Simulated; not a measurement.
# CuF6O2, PBE +U: a self-consistent calculation at fixed positions

Program: an electronic-structure code (development build), plane waves with its own PAW datasets. The cell is a known structure type with other elements put in, at an estimated volume. It was generated, and needn't be a real material.

## Input

Lengths are in Å, energies in eV and positions fractional. Keys for the starting density, mixing and convergence are left out.

```yaml
crystal:
  lattice:
    - [4.903774, 0.0, 0.0]
    - [1.046857, 4.844371, 0.0]
    - [0.029791, 0.989171, 4.862801]
  atoms:
    - { symbol: Cu, position: [0.0, 0.0, 0.0] }
    - { symbol: F, position: [0.08929, 0.23128, 0.68493] }
    - { symbol: F, position: [0.91071, 0.76872, 0.31507] }
    - { symbol: O, position: [0.5379, 0.57518, 0.55197] }
    - { symbol: O, position: [0.4621, 0.42482, 0.44803] }
    - { symbol: F, position: [0.22848, 0.6859, 0.90448] }
    - { symbol: F, position: [0.77152, 0.3141, 0.09552] }
    - { symbol: F, position: [0.29551, 0.05159, 0.19543] }
    - { symbol: F, position: [0.70449, 0.94841, 0.80457] }
kpoints:
  mp_grid: { grid: [4, 4, 4], shift: [0.0, 0.5, 0.0] }
magnetization:
  spin_polarized: true
scf:
  occupations: { method: gaussian, width: 0.0605 }
hamiltonian:
  pseudopotentials: { kind: paw }
  xc: pbe
  hubbard:
    projectors: all-electron-ortho-atomic
    sites: [{ species: Cu, l: d, u_eff: 1.53 }]
    double_counting: amf
basis:
  ecutwfc: 420
```

## Result

- Free energy: -12593.8414 eV per cell, -1399.3157 eV per atom (its zero depends on the PAW datasets)
- Energy extrapolated to zero smearing: -12593.8358 eV per cell
- Valence electrons: 73
- k-points at the start of the run: 32
- Spin: collinear
- Total spin moment of the cell: about 1.0 μB

Electrons near each atom are the smooth valence density's integral over a sphere (radii in Å: Cu 1.40, F 0.96, O 0.95). The spheres may overlap, only waves up to 11 Å⁻¹ are summed, and the values aren't ionic charges. The spin moments are the program's own, from other spheres that don't overlap.

| Atom | Electrons | Spin moment, μB |
|---|---|---|
| Cu 1 | 19.91 | 0.11 |
| F 2 | 6.55 | -0.01 |
| F 3 | 6.55 | -0.01 |
| O 4 | 6.09 | 0.24 |
| O 5 | 6.09 | 0.24 |
| F 6 | 6.55 | -0.01 |
| F 7 | 6.55 | -0.01 |
| F 8 | 6.56 | -0.02 |
| F 9 | 6.56 | -0.02 |

Eigenvalues of the Hubbard occupation matrices (spin up; spin down):

- Cu 1 3d: 0.70 0.74 0.99 0.99 0.99; 0.67 0.68 0.99 0.99 0.99

Long-wave Fourier components of the smooth valence density, as its integral over the cell times exp(-iG·r), in electrons:

| h k l | d, Å | Re | Im |
|---|---|---|---|
| 0 0 1 | 4.863 | 16.7 | 0.00 |
| 1 0 0 | 4.790 | 15.6 | 0.00 |
| 0 1 0 | 4.747 | 16.1 | 0.00 |
| 1 1 0 | 3.804 | 20.6 | 0.00 |
| 0 1 1 | 3.796 | 22.2 | 0.00 |
| 1 0 -1 | 3.477 | 18.4 | 0.00 |
| 1 0 1 | 3.351 | 20.0 | 0.00 |
| 1 1 1 | 3.206 | 15.3 | 0.00 |
| 0 1 -1 | 3.102 | 20.9 | 0.00 |
| 1 -1 0 | 3.060 | 19.0 | 0.00 |
| 1 1 -1 | 2.823 | 15.9 | 0.00 |
| 1 -1 -1 | 2.788 | 15.0 | 0.00 |
| 0 0 2 | 2.431 | 7.92 | 0.00 |
| 1 -1 1 | 2.429 | -20.8 | 0.00 |

This state isn't known to be the ground state.
